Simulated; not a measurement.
# SeZn, PBE: a self-consistent calculation at fixed positions

Program: an electronic-structure code (development build), plane waves with its own PAW datasets. The cell is a known structure type with other elements put in, then strained and with its atoms displaced. It was generated, and needn't be a real material.

## Input

Lengths are in Å, energies in eV and positions fractional. Keys for the starting density, mixing and convergence are left out.

```yaml
crystal:
  lattice:
    - [-0.05713, 2.944256, 2.902206]
    - [2.878739, -0.035417, 2.880494]
    - [2.901651, 2.945455, -0.058329]
  atoms:
    - { symbol: Se, position: [0.276381, 0.202151, 0.284219] }
    - { symbol: Zn, position: [0.998455, 0.987212, 0.018841] }
kpoints:
  mp_grid: { grid: [5, 5, 5], shift: [0.0, 0.5, 0.0] }
magnetization:
  spin_polarized: false
scf:
  occupations: { method: fermi_dirac }
  lower_state_search: "off"
hamiltonian:
  pseudopotentials: { kind: paw }
  xc: pbe
basis:
  ecutwfc: 420
```

## Result

- Free energy: -8789.4617 eV per cell, -4394.7309 eV per atom (its zero depends on the PAW datasets)
- Energy extrapolated to zero smearing: -8789.4617 eV per cell
- Valence electrons: 28
- k-points at the start of the run: 63
- Spin: not polarised

Electrons near each atom are the smooth valence density's integral over a sphere (radii in Å: Se 1.40, Zn 1.40). The spheres may overlap, only waves up to 11 Å⁻¹ are summed, and the values aren't ionic charges.

| Atom | Electrons |
|---|---|
| Se 1 | 15.09 |
| Zn 2 | 11.18 |

Long-wave Fourier components of the smooth valence density, as its integral over the cell times exp(-iG·r), in electrons:

| h k l | d, Å | Re | Im |
|---|---|---|---|
| 0 0 1 | 3.419 | 6.37 | -12.6 |
| 1 0 0 | 3.418 | 7.00 | -11.6 |
| 0 1 0 | 3.383 | 12.3 | -10.5 |
| 1 1 1 | 3.329 | 9.77 | 11.3 |
| 1 0 1 | 2.962 | -1.73 | 3.11 |
| 1 1 0 | 2.920 | -2.34 | -0.69 |
| 0 1 1 | 2.918 | -2.37 | -1.23 |
| 1 0 -1 | 2.093 | 14.7 | 1.25 |
| 0 1 -1 | 2.093 | 13.6 | 5.30 |
| 1 -1 0 | 2.091 | 13.9 | -4.09 |
| 1 1 2 | 2.067 | 14.2 | -3.29 |
| 2 1 1 | 2.066 | 14.3 | -2.06 |
| 1 2 1 | 2.036 | 14.2 | 2.05 |
| 1 -1 1 | 1.789 | 1.36 | -6.39 |

This state isn't known to be the ground state.
